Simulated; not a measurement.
# Ag4Se8Al3Bi, PBE: a self-consistent calculation at fixed positions

Program: an electronic-structure code (development build), plane waves with its own PAW datasets. The cell is a crystal's, with a point defect. It was generated, and needn't be a real material.

## Input

Lengths are in Å, energies in eV and positions fractional. Keys for the starting density, mixing and convergence are left out.

```yaml
crystal:
  lattice:
    - [-2.953372, 2.90629, 5.486087]
    - [5.901264, 0.052017, -0.031857]
    - [3.057407, 8.696824, -5.416232]
  atoms:
    - { symbol: Ag, position: [0.01793, 0.00972, 0.007547] }
    - { symbol: Ag, position: [0.502935, 0.032416, 0.489264] }
    - { symbol: Ag, position: [0.142623, 0.295651, 0.620814] }
    - { symbol: Ag, position: [0.621193, 0.259207, 0.112884] }
    - { symbol: Se, position: [0.290655, 0.40202, 0.039486] }
    - { symbol: Se, position: [0.814759, 0.421127, 0.554424] }
    - { symbol: Se, position: [0.173497, 0.079324, 0.439036] }
    - { symbol: Se, position: [0.688681, 0.091522, 0.914132] }
    - { symbol: Se, position: [0.050377, 0.857225, 0.809628] }
    - { symbol: Se, position: [0.582249, 0.872758, 0.283368] }
    - { symbol: Se, position: [0.452544, 0.637688, 0.694514] }
    - { symbol: Se, position: [0.964874, 0.57281, 0.212011] }
    - { symbol: Al, position: [0.214836, 0.481275, 0.239229] }
    - { symbol: Bi, position: [0.764989, 0.494056, 0.764012] }
    - { symbol: Al, position: [0.38508, 0.759509, 0.881754] }
    - { symbol: Al, position: [0.902833, 0.783109, 0.359185] }
kpoints:
  mp_grid: { grid: [3, 4, 2], shift: [0.5, 0.0, 0.5] }
magnetization:
  spin_polarized: true
scf:
  occupations: { method: fermi_dirac, width: 0.0231 }
hamiltonian:
  pseudopotentials: { kind: paw }
  xc: pbe
total_charge: -1
basis:
  ecutwfc: 420
```

## Result

- Free energy: -88113.0780 eV per cell, -5507.0674 eV per atom (its zero depends on the PAW datasets)
- Energy extrapolated to zero smearing: -88113.0715 eV per cell
- Valence electrons: 229
- k-points at the start of the run: 12
- Spin: collinear, with every site's spin moment under 0.01 μB

Electrons near each atom are the smooth valence density's integral over a sphere (radii in Å: Ag 1.40, Se 1.40, Al 1.40, Bi 1.40). The spheres may overlap, only waves up to 11 Å⁻¹ are summed, and the values aren't ionic charges.

| Atom | Electrons |
|---|---|
| Ag 1 | 18.25 |
| Ag 2 | 18.20 |
| Ag 3 | 18.18 |
| Ag 4 | 18.17 |
| Se 5 | 15.41 |
| Se 6 | 15.30 |
| Se 7 | 15.37 |
| Se 8 | 15.53 |
| Se 9 | 15.40 |
| Se 10 | 15.18 |
| Se 11 | 15.31 |
| Se 12 | 15.46 |
| Al 13 | 2.65 |
| Bi 14 | 13.34 |
| Al 15 | 2.55 |
| Al 16 | 2.44 |

Long-wave Fourier components of the smooth valence density, as its integral over the cell times exp(-iG·r), in electrons:

| h k l | d, Å | Re | Im |
|---|---|---|---|
| 0 0 1 | 10.192 | 2.41 | 12.0 |
| 1 0 0 | 6.193 | 4.66 | 8.63 |
| 1 0 -1 | 5.452 | 7.53 | 1.82 |
| 1 -1 -1 | 5.213 | 17.2 | -17.3 |
| 0 1 0 | 5.166 | 11.1 | -24.9 |
| 1 0 1 | 5.147 | 13.7 | 21.7 |
| 0 1 1 | 5.143 | -0.22 | -12.9 |
| 0 0 2 | 5.096 | 16.2 | -20.4 |
| 1 -1 0 | 5.095 | -6.71 | -7.65 |
| 1 -1 -2 | 4.290 | 1.07 | -0.84 |
| 0 1 -1 | 4.211 | 4.43 | 10.6 |
| 0 1 2 | 4.174 | 8.45 | -0.26 |
| 1 -1 1 | 4.100 | 9.86 | 17.0 |
| 1 0 -2 | 4.067 | 5.51 | -18.5 |

This state isn't known to be the ground state.
